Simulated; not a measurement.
# Ba2Pb2Sb2F2, a composed functional: a self-consistent calculation at fixed positions

Program: an electronic-structure code (development build), plane waves with its own PAW datasets. The cell is a known structure type with other elements put in, then strained and with its atoms displaced. It was generated, and needn't be a real material.

## Input

Lengths are in Å, energies in eV and positions fractional. Keys for the starting density, mixing and convergence are left out.

```yaml
crystal:
  lattice:
    - [4.780647, 0.060733, 0.010927]
    - [0.060733, 4.714802, -0.112018]
    - [0.023241, -0.238263, 10.22355]
  atoms:
    - { symbol: Ba, position: [0.228031, 0.238696, 0.360327] }
    - { symbol: Ba, position: [0.729782, 0.711455, 0.641312] }
    - { symbol: Pb, position: [0.246233, 0.751786, 0.99223] }
    - { symbol: Pb, position: [0.757149, 0.258718, 0.004541] }
    - { symbol: Sb, position: [0.249033, 0.23889, 0.826804] }
    - { symbol: Sb, position: [0.73379, 0.743197, 0.180146] }
    - { symbol: F, position: [0.2596, 0.746673, 0.509533] }
    - { symbol: F, position: [0.730853, 0.253891, 0.483616] }
kpoints:
  mp_grid: { grid: [4, 4, 2], shift: [0.0, 0.5, 0.0] }
magnetization:
  spin_polarized: false
scf:
  occupations: { method: fermi_dirac }
  lower_state_search: "off"
hamiltonian:
  pseudopotentials: { kind: paw }
  xc: { exchange: b88, correlation: none }
basis:
  ecutwfc: 420
```

## Result

- Free energy: -49874.8040 eV per cell, -6234.3505 eV per atom (its zero depends on the PAW datasets)
- Energy extrapolated to zero smearing: -49874.7737 eV per cell
- Valence electrons: 92
- k-points at the start of the run: 16
- Spin: not polarised

Electrons near each atom are the smooth valence density's integral over a sphere (radii in Å: Ba 1.40, Pb 1.40, Sb 1.40, F 0.96). The spheres may overlap, only waves up to 11 Å⁻¹ are summed, and the values aren't ionic charges.

| Atom | Electrons |
|---|---|
| Ba 1 | 7.31 |
| Ba 2 | 7.31 |
| Pb 3 | 12.16 |
| Pb 4 | 12.16 |
| Sb 5 | 13.26 |
| Sb 6 | 13.22 |
| F 7 | 6.67 |
| F 8 | 6.68 |

Long-wave Fourier components of the smooth valence density, as its integral over the cell times exp(-iG·r), in electrons:

| h k l | d, Å | Re | Im |
|---|---|---|---|
| 0 0 1 | 10.215 | 13.9 | -0.26 |
| 0 0 2 | 5.107 | 17.2 | 1.68 |
| 1 0 0 | 4.779 | -1.54 | -0.10 |
| 0 1 0 | 4.710 | -1.45 | -0.13 |
| 0 1 -1 | 4.356 | -9.53 | -0.13 |
| 1 0 1 | 4.338 | 15.0 | -0.34 |
| 1 0 -1 | 4.320 | -12.3 | -0.38 |
| 0 1 1 | 4.202 | 10.7 | -0.47 |
| 0 1 -2 | 3.547 | -25.9 | -2.98 |
| 1 0 2 | 3.499 | 24.0 | 1.01 |
| 1 0 -2 | 3.480 | -23.5 | -2.69 |
| 0 0 3 | 3.405 | -6.51 | 0.92 |
| 1 1 0 | 3.399 | 1.13 | -4.92 |
| 0 1 2 | 3.384 | 23.7 | 1.49 |

This state isn't known to be the ground state.
